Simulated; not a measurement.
# Tl2Cl2, LC-ωPBE: a self-consistent calculation at fixed positions

Program: an electronic-structure code (development build), plane waves with its own PAW datasets. The cell is strained, with displaced atoms. It was generated, and needn't be a real material.

## Input

Lengths are in Å, energies in eV and positions fractional. Keys for the starting density, mixing and convergence are left out.

```yaml
crystal:
  lattice:
    - [7.727948, 0.023201, 0.126384]
    - [0.011601, 3.847528, -0.026791]
    - [0.063192, -0.026791, 3.857823]
  atoms:
    - { symbol: Tl, position: [0.03718, 0.97861, 0.023112] }
    - { symbol: Tl, position: [0.503587, 0.062884, 0.066643] }
    - { symbol: Cl, position: [0.224494, 0.59796, 0.546468] }
    - { symbol: Cl, position: [0.71486, 0.454085, 0.487318] }
kpoints:
  mp_grid: { grid: [2, 3, 3], shift: [0, 0, 0] }
magnetization:
  spin_polarized: false
scf:
  occupations: { method: fermi_dirac }
hamiltonian:
  pseudopotentials: { kind: paw }
  xc: lc_wpbe
basis:
  ecutwfc: 420
```

## Result

The hybrid ran on the mesh above. Its free energy and density were then corrected to a 3×5×5 mesh, by adding the change that a PBE run showed between the two meshes.

- Free energy: -25032.6726 eV per cell, -6258.1682 eV per atom (its zero depends on the PAW datasets)
- Valence electrons: 40
- k-points at the start of the run: 10
- Spin: not polarised

Electrons near each atom are the smooth valence density's integral over a sphere (radii in Å: Tl 1.40, Cl 1.28). The spheres may overlap, only waves up to 11 Å⁻¹ are summed, and the values aren't ionic charges.

| Atom | Electrons |
|---|---|
| Tl 1 | 11.15 |
| Tl 2 | 11.13 |
| Cl 3 | 6.25 |
| Cl 4 | 6.22 |

Long-wave Fourier components of the smooth valence density, as its integral over the cell times exp(-iG·r), in electrons:

| h k l | d, Å | Re | Im |
|---|---|---|---|
| 1 0 0 | 7.725 | -0.69 | -2.45 |
| 2 0 0 | 3.862 | 7.53 | -7.68 |
| 0 0 1 | 3.856 | 7.10 | -3.74 |
| 0 1 0 | 3.847 | 8.06 | -0.80 |
| 1 0 1 | 3.496 | 2.04 | 0.53 |
| 1 1 0 | 3.453 | 4.60 | 2.41 |
| 1 -1 0 | 3.435 | -3.25 | -6.84 |
| 1 0 -1 | 3.406 | -0.69 | -4.05 |
| 2 0 1 | 2.775 | 16.8 | -4.74 |
| 0 1 -1 | 2.743 | 18.3 | 1.52 |
| 2 1 0 | 2.734 | 16.8 | -3.48 |
| 2 -1 0 | 2.717 | 15.7 | 1.64 |
| 0 1 1 | 2.704 | 15.1 | -5.86 |
| 2 0 -1 | 2.685 | 16.7 | 3.14 |

This state isn't known to be the ground state.
